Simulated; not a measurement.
# PN, PBE: a self-consistent calculation at fixed positions

Program: an electronic-structure code (development build), plane waves with its own PAW datasets. The cell is a known structure type with other elements put in, then strained and with its atoms displaced. It was generated, and needn't be a real material.

## Input

Lengths are in Å, energies in eV and positions fractional. Keys for the starting density, mixing and convergence are left out.

```yaml
crystal:
  lattice:
    - [-0.013388, 2.18515, 2.185839]
    - [2.198057, -0.011976, 2.184427]
    - [2.204191, 2.189871, -0.018109]
  atoms:
    - { symbol: P, position: [0.986328, 0.996091, 0.049558] }
    - { symbol: "N", position: [0.490159, 0.497526, 0.531974] }
kpoints:
  mp_grid: { grid: [7, 7, 7], shift: [0.5, 0.0, 0.0] }
magnetization:
  spin_polarized: false
scf:
  occupations: { method: fermi_dirac }
  lower_state_search: "off"
hamiltonian:
  pseudopotentials: { kind: paw }
  xc: pbe
basis:
  ecutwfc: 420
```

## Result

- Free energy: -1137.3981 eV per cell, -568.6991 eV per atom (its zero depends on the PAW datasets)
- Energy extrapolated to zero smearing: -1137.3940 eV per cell
- Valence electrons: 10
- k-points at the start of the run: 172
- Spin: not polarised

Electrons near each atom are the smooth valence density's integral over a sphere (radii in Å: P 1.39, N 1.02). The spheres may overlap, only waves up to 11 Å⁻¹ are summed, and the values aren't ionic charges.

| Atom | Electrons |
|---|---|
| P 1 | 4.46 |
| N 2 | 4.73 |

Long-wave Fourier components of the smooth valence density, as its integral over the cell times exp(-iG·r), in electrons:

| h k l | d, Å | Re | Im |
|---|---|---|---|
| 0 0 1 | 2.550 | -1.79 | 0.26 |
| 1 0 0 | 2.542 | -1.81 | -0.09 |
| 0 1 0 | 2.540 | -1.80 | -0.02 |
| 1 1 1 | 2.522 | -1.80 | 0.15 |
| 0 1 1 | 2.208 | 2.92 | -0.59 |
| 1 1 0 | 2.194 | 2.94 | 0.24 |
| 1 0 1 | 2.193 | 2.91 | -0.45 |
| 1 0 -1 | 1.563 | 0.98 | 0.24 |
| 1 -1 0 | 1.559 | 0.99 | 0.04 |
| 0 1 -1 | 1.557 | 0.97 | 0.19 |
| 1 1 2 | 1.553 | 0.94 | -0.28 |
| 1 2 1 | 1.549 | 0.96 | -0.09 |
| 2 1 1 | 1.545 | 0.95 | -0.05 |
| 1 -1 -1 | 1.333 | -0.83 | -0.26 |

This state isn't known to be the ground state.
